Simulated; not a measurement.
# SiBC3H7, r2SCAN0: a self-consistent calculation at fixed positions

Program: an electronic-structure code (development build), plane waves with its own PAW datasets. The system is an isolated atom, molecule or cluster in a periodic box.

## Input

Lengths are in Å, energies in eV and positions fractional. Keys for the starting density, mixing and convergence are left out.

```yaml
crystal:
  lattice:
    - [14.355038, 0.0, 0.0]
    - [0.0, 12.839091, 0.0]
    - [0.0, 0.0, 16.944006]
  atoms:
    - { symbol: Si, position: [0.533652105, 0.558208209, 0.552921457] }
    - { symbol: B, position: [0.595881467, 0.566761724, 0.636649563] }
    - { symbol: C, position: [0.475172219, 0.550065899, 0.472075664] }
    - { symbol: C, position: [0.50114376, 0.475935155, 0.404155113] }
    - { symbol: C, position: [0.428741266, 0.477481068, 0.338654853] }
    - { symbol: H, position: [0.641510673, 0.574134061, 0.696286218] }
    - { symbol: H, position: [0.415132261, 0.59918284, 0.461990381] }
    - { symbol: H, position: [0.564896149, 0.504554639, 0.379847381] }
    - { symbol: H, position: [0.512658254, 0.40081716, 0.429114451] }
    - { symbol: H, position: [0.438503822, 0.405447721, 0.303713782] }
    - { symbol: H, position: [0.358489327, 0.475586402, 0.36674356] }
    - { symbol: H, position: [0.434864216, 0.545735115, 0.307677124] }
kpoints:
  mp_grid: { grid: [1, 1, 1], shift: [0, 0, 0] }
magnetization:
  spin_polarized: false
scf:
  occupations: { method: gaussian, width: 0.0114 }
hamiltonian:
  pseudopotentials: { kind: paw }
  xc: r2scan0
basis:
  ecutwfc: 500
```

## Result

- Free energy: -1656.0351 eV per cell, -138.0029 eV per atom (its zero depends on the PAW datasets)
- Valence electrons: 26
- k-points at the start of the run: 1
- Spin: not polarised

Electrons near each atom are the smooth valence density's integral over a sphere (radii in Å: Si 1.40, B 1.15, C 1.06, H 0.66). The spheres may overlap, only waves up to 11 Å⁻¹ are summed, and the values aren't ionic charges.

| Atom | Electrons |
|---|---|
| Si 1 | 4.35 |
| B 2 | 2.90 |
| C 3 | 4.37 |
| C 4 | 4.70 |
| C 5 | 4.68 |
| H 6 | 0.76 |
| H 7 | 0.88 |
| H 8 | 0.91 |
| H 9 | 0.92 |
| H 10 | 0.86 |
| H 11 | 0.86 |
| H 12 | 0.97 |

Long-wave Fourier components of the smooth valence density, as its integral over the cell times exp(-iG·r), in electrons:

| h k l | d, Å | Re | Im |
|---|---|---|---|
| 0 0 1 | 16.944 | -19.0 | -5.65 |
| 1 0 0 | 14.355 | -23.1 | -0.58 |
| 0 1 0 | 12.839 | -23.6 | 2.64 |
| 1 0 1 | 10.953 | 12.4 | 5.80 |
| 1 0 -1 | 10.953 | 21.9 | -5.27 |
| 0 1 1 | 10.233 | 14.4 | 3.21 |
| 0 1 -1 | 10.233 | 19.9 | -7.96 |
| 1 1 0 | 9.570 | 19.8 | -1.51 |
| 1 -1 0 | 9.570 | 22.2 | 2.89 |
| 0 0 2 | 8.472 | 4.69 | 6.88 |
| 1 1 1 | 8.333 | -8.45 | -4.24 |
| 1 1 -1 | 8.333 | -21.7 | 7.75 |
| 1 -1 1 | 8.333 | -14.0 | -7.24 |
| 1 -1 -1 | 8.333 | -18.0 | 2.43 |

This state isn't known to be the ground state.
